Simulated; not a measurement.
# Bi2I6, BLYP: a self-consistent calculation at fixed positions

Program: an electronic-structure code (development build), plane waves with its own PAW datasets. The cell is a known structure type with other elements put in, at an estimated volume. It was generated, and needn't be a real material.

## Input

Lengths are in Å, energies in eV and positions fractional. Keys for the starting density, mixing and convergence are left out.

```yaml
crystal:
  lattice:
    - [3.738823, 6.475831, 0.0]
    - [-3.738823, 6.475831, 0.0]
    - [0.0, -4.317221, 6.964477]
  atoms:
    - { symbol: Bi, position: [0.182, 0.182, 0.546] }
    - { symbol: Bi, position: [0.818, 0.818, 0.454] }
    - { symbol: I, position: [0.422, 0.0785, 0.2415] }
    - { symbol: I, position: [0.741, 0.422, 0.2415] }
    - { symbol: I, position: [0.0785, 0.741, 0.2415] }
    - { symbol: I, position: [0.578, 0.9215, 0.7585] }
    - { symbol: I, position: [0.259, 0.578, 0.7585] }
    - { symbol: I, position: [0.9215, 0.259, 0.7585] }
kpoints:
  mp_grid: { grid: [3, 3, 3], shift: [0.0, 0.0, 0.5] }
magnetization:
  spin_polarized: false
scf:
  occupations: { method: fermi_dirac }
  lower_state_search: "off"
hamiltonian:
  pseudopotentials: { kind: paw }
  xc: blyp
basis:
  ecutwfc: 420
```

## Result

- Free energy: -70037.8626 eV per cell, -8754.7328 eV per atom (its zero depends on the PAW datasets)
- Energy extrapolated to zero smearing: -70037.8626 eV per cell
- Valence electrons: 132
- k-points at the start of the run: 6
- Spin: not polarised

Electrons near each atom are the smooth valence density's integral over a sphere (radii in Å: Bi 1.40, I 1.40). The spheres may overlap, only waves up to 11 Å⁻¹ are summed, and the values aren't ionic charges.

| Atom | Electrons |
|---|---|
| Bi 1 | 12.71 |
| Bi 2 | 12.71 |
| I 3 | 15.10 |
| I 4 | 15.10 |
| I 5 | 15.10 |
| I 6 | 15.10 |
| I 7 | 15.10 |
| I 8 | 15.10 |

Long-wave Fourier components of the smooth valence density, as its integral over the cell times exp(-iG·r), in electrons:

| h k l | d, Å | Re | Im |
|---|---|---|---|
| 0 0 1 | 6.965 | -19.8 | 0.00 |
| 0 1 0 | 6.186 | 8.51 | 0.00 |
| 1 0 0 | 6.186 | 8.51 | 0.00 |
| 1 1 -1 | 6.186 | 8.51 | 0.00 |
| 1 1 0 | 5.504 | -17.1 | 0.00 |
| 0 1 -1 | 5.504 | -17.1 | 0.00 |
| 1 0 -1 | 5.504 | -17.1 | 0.00 |
| 0 1 1 | 4.066 | -1.42 | 0.00 |
| 1 0 1 | 4.066 | -1.42 | 0.00 |
| 1 1 -2 | 4.066 | -1.42 | 0.00 |
| 1 2 -1 | 3.739 | -16.6 | 0.00 |
| 2 1 -1 | 3.739 | -16.6 | 0.00 |
| 1 -1 0 | 3.739 | -16.6 | 0.00 |
| 0 1 -2 | 3.511 | 16.4 | 0.00 |

This state isn't known to be the ground state.
